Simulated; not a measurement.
# SnGePd2Y2, r2SCAN: a self-consistent calculation at fixed positions

Program: an electronic-structure code (development build), plane waves with its own PAW datasets. The cell is a crystal's, with a point defect. It was generated, and needn't be a real material.

## Input

Lengths are in Å, energies in eV and positions fractional. Keys for the starting density, mixing and convergence are left out.

```yaml
crystal:
  lattice:
    - [2.192805, 3.843947, 0.000453]
    - [-2.053412, 3.763468, -0.024935]
    - [0.042075, -0.023425, 7.152848]
  atoms:
    - { symbol: Sn, position: [0.352137, 0.323514, 0.831882] }
    - { symbol: Ge, position: [0.678632, 0.666204, 0.330119] }
    - { symbol: Pd, position: [0.340893, 0.312512, 0.246019] }
    - { symbol: Pd, position: [0.65822, 0.687312, 0.737213] }
    - { symbol: "Y", position: [0.997424, 0.006401, 0.035128] }
    - { symbol: "Y", position: [0.003743, 0.992356, 0.534224] }
kpoints:
  mp_grid: { grid: [5, 5, 3], shift: [0.0, 0.5, 0.5] }
magnetization:
  spin_polarized: false
scf:
  occupations: { method: gaussian, width: 0.1331 }
  lower_state_search: "off"
hamiltonian:
  pseudopotentials: { kind: paw }
  xc: r2scan
basis:
  ecutwfc: 500
```

## Result

- Free energy: -32037.3029 eV per cell, -5339.5505 eV per atom (its zero depends on the PAW datasets)
- Energy extrapolated to zero smearing: -32037.2897 eV per cell
- Valence electrons: 86
- k-points at the start of the run: 38
- Spin: not polarised

Electrons near each atom are the smooth valence density's integral over a sphere (radii in Å: Sn 1.40, Ge 1.40, Pd 1.40, Y 1.40). The spheres may overlap, only waves up to 11 Å⁻¹ are summed, and the values aren't ionic charges.

| Atom | Electrons |
|---|---|
| Sn 1 | 12.76 |
| Ge 2 | 13.24 |
| Pd 3 | 17.55 |
| Pd 4 | 17.65 |
| Y 5 | 8.99 |
| Y 6 | 8.94 |

Long-wave Fourier components of the smooth valence density, as its integral over the cell times exp(-iG·r), in electrons:

| h k l | d, Å | Re | Im |
|---|---|---|---|
| 0 0 1 | 7.152 | -1.01 | -0.55 |
| 1 1 0 | 3.802 | -12.8 | -0.38 |
| 1 0 0 | 3.766 | -12.2 | 1.96 |
| 0 1 0 | 3.648 | -7.08 | 0.82 |
| 0 0 2 | 3.576 | -25.3 | 8.99 |
| 1 1 -1 | 3.366 | -5.14 | 7.32 |
| 1 1 1 | 3.347 | 7.50 | 10.5 |
| 1 0 1 | 3.342 | -6.90 | -9.74 |
| 1 0 -1 | 3.322 | 6.65 | -8.08 |
| 0 1 -1 | 3.268 | 9.34 | -10.9 |
| 0 1 1 | 3.232 | -7.68 | -8.72 |
| 1 1 -2 | 2.614 | 24.1 | 10.1 |
| 1 0 2 | 2.603 | 22.3 | -10.7 |
| 1 1 2 | 2.596 | 23.5 | -8.82 |

This state isn't known to be the ground state.
